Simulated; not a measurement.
# Li2Co2F8, r2SCAN: a self-consistent calculation at fixed positions

Program: an electronic-structure code (development build), plane waves with its own PAW datasets. The cell is strained, with displaced atoms. It was generated, and needn't be a real material.

## Input

Lengths are in Å, energies in eV and positions fractional. Keys for the starting density, mixing and convergence are left out.

```yaml
crystal:
  lattice:
    - [5.492829, -0.034531, -0.101174]
    - [-0.029559, 4.593067, 0.057174]
    - [-2.38134, 0.076506, 5.10797]
  atoms:
    - { symbol: Li, position: [0.486284, 0.537889, 0.961042] }
    - { symbol: Li, position: [0.518826, 0.004479, 0.499375] }
    - { symbol: Co, position: [0.967342, 0.028454, 0.955487] }
    - { symbol: Co, position: [0.98478, 0.538286, 0.460821] }
    - { symbol: F, position: [0.81098, 0.78603, 0.649685] }
    - { symbol: F, position: [0.140864, 0.313788, 0.842391] }
    - { symbol: F, position: [0.145308, 0.247161, 0.366701] }
    - { symbol: F, position: [0.880864, 0.674172, 0.140221] }
    - { symbol: F, position: [0.30858, 0.660183, 0.638845] }
    - { symbol: F, position: [0.664266, 0.16689, 0.869247] }
    - { symbol: F, position: [0.652171, 0.300152, 0.397246] }
    - { symbol: F, position: [0.281404, 0.783854, 0.09704] }
kpoints:
  mp_grid: { grid: [4, 4, 4], shift: [0.5, 0.5, 0.5] }
magnetization:
  spin_polarized: false
scf:
  occupations: { method: fermi_dirac }
  lower_state_search: "off"
hamiltonian:
  pseudopotentials: { kind: paw }
  xc: r2scan
basis:
  ecutwfc: 500
```

## Result

- Free energy: -17154.5187 eV per cell, -1429.5432 eV per atom (its zero depends on the PAW datasets)
- Energy extrapolated to zero smearing: -17154.5048 eV per cell
- Valence electrons: 96
- k-points at the start of the run: 32
- Spin: not polarised

Electrons near each atom are the smooth valence density's integral over a sphere (radii in Å: Li 1.40, Co 1.39, F 0.96). The spheres may overlap, only waves up to 11 Å⁻¹ are summed, and the values aren't ionic charges.

| Atom | Electrons |
|---|---|
| Li 1 | 3.82 |
| Li 2 | 4.16 |
| Co 3 | 17.65 |
| Co 4 | 17.82 |
| F 5 | 6.73 |
| F 6 | 6.70 |
| F 7 | 6.69 |
| F 8 | 6.79 |
| F 9 | 6.82 |
| F 10 | 6.85 |
| F 11 | 6.72 |
| F 12 | 6.72 |

Long-wave Fourier components of the smooth valence density, as the integral over the cell of the density times exp(-iG·r), in electrons:

| h k l | d, Å | Re | Im |
|---|---|---|---|
| 0 0 1 | 5.062 | -0.32 | 3.93 |
| 1 0 0 | 4.936 | 28.7 | 3.12 |
| 1 0 -1 | 4.718 | 3.46 | 1.65 |
| 0 1 0 | 4.592 | -4.46 | 0.93 |
| 0 1 1 | 3.443 | 24.2 | 6.22 |
| 1 -1 0 | 3.363 | -4.45 | 3.31 |
| 0 1 -1 | 3.361 | 22.6 | -8.64 |
| 1 1 0 | 3.360 | -0.51 | 7.86 |
| 1 -1 -1 | 3.330 | 33.3 | -0.24 |
| 1 1 -1 | 3.252 | 32.4 | -7.99 |
| 1 0 1 | 2.946 | 0.60 | -2.84 |
| 1 0 -2 | 2.808 | 17.5 | -5.90 |
| 2 0 -1 | 2.743 | 0.47 | 8.65 |
| 0 0 2 | 2.531 | 19.6 | 12.2 |

This state isn't known to be the ground state. Spin polarisation was switched off, and a magnetic state may lie much lower.
